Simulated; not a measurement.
# BiAgCs2Br6, r2SCAN: a self-consistent calculation at fixed positions

Program: an electronic-structure code (development build), plane waves with its own PAW datasets. The cell is strained, with displaced atoms. It was generated, and needn't be a real material.

## Input

Lengths are in Å, energies in eV and positions fractional. Keys for the starting density, mixing and convergence are left out.

```yaml
crystal:
  lattice:
    - [-0.080087, 5.698013, 5.658223]
    - [5.480474, 0.030918, 5.547218]
    - [5.505624, 5.612157, 0.005768]
  atoms:
    - { symbol: Bi, position: [0.014623, 0.987866, 0.012193] }
    - { symbol: Ag, position: [0.50214, 0.508523, 0.495676] }
    - { symbol: Cs, position: [0.33453, 0.216685, 0.206481] }
    - { symbol: Cs, position: [0.707837, 0.782702, 0.721461] }
    - { symbol: Br, position: [0.254018, 0.81114, 0.173983] }
    - { symbol: Br, position: [0.282502, 0.733418, 0.736689] }
    - { symbol: Br, position: [0.80824, 0.229043, 0.738441] }
    - { symbol: Br, position: [0.704145, 0.248771, 0.296682] }
    - { symbol: Br, position: [0.263071, 0.224435, 0.760705] }
    - { symbol: Br, position: [0.694026, 0.722466, 0.307516] }
kpoints:
  mp_grid: { grid: [3, 3, 3], shift: [0.0, 0.0, 0.0] }
magnetization:
  spin_polarized: false
scf:
  occupations: { method: fermi_dirac, width: 0.0184 }
  lower_state_search: "off"
hamiltonian:
  pseudopotentials: { kind: paw }
  xc: r2scan
total_charge: -1
basis:
  ecutwfc: 500
```

## Result

- Free energy: -48147.4456 eV per cell, -4814.7446 eV per atom (its zero depends on the PAW datasets)
- Energy extrapolated to zero smearing: -48147.4448 eV per cell
- Valence electrons: 95
- k-points at the start of the run: 14
- Spin: not polarised

Electrons near each atom are the smooth valence density's integral over a sphere (radii in Å: Bi 1.40, Ag 1.40, Cs 1.40, Br 1.40). The spheres may overlap, only waves up to 11 Å⁻¹ are summed, and the values aren't ionic charges.

| Atom | Electrons |
|---|---|
| Bi 1 | 13.02 |
| Ag 2 | 18.27 |
| Cs 3 | 6.69 |
| Cs 4 | 6.70 |
| Br 5 | 6.40 |
| Br 6 | 6.18 |
| Br 7 | 6.18 |
| Br 8 | 6.18 |
| Br 9 | 6.17 |
| Br 10 | 6.32 |

Long-wave Fourier components of the smooth valence density, as its integral over the cell times exp(-iG·r), in electrons:

| h k l | d, Å | Re | Im |
|---|---|---|---|
| 1 0 0 | 6.562 | -13.3 | -0.93 |
| 1 1 1 | 6.436 | -2.07 | -0.30 |
| 0 0 1 | 6.430 | -5.57 | 0.00 |
| 0 1 0 | 6.391 | 0.56 | 1.39 |
| 1 0 1 | 5.638 | 28.8 | -5.24 |
| 1 1 0 | 5.598 | 27.5 | -5.28 |
| 0 1 1 | 5.532 | 28.0 | -1.53 |
| 2 1 1 | 4.014 | 24.9 | -2.36 |
| 1 0 -1 | 3.972 | 25.0 | -11.5 |
| 1 -1 0 | 3.968 | 24.5 | -1.64 |
| 0 1 -1 | 3.932 | 26.8 | -0.45 |
| 1 1 2 | 3.930 | 25.3 | -0.93 |
| 1 2 1 | 3.899 | 25.1 | -4.60 |
| 2 0 1 | 3.426 | -7.82 | -2.11 |

This state isn't known to be the ground state.
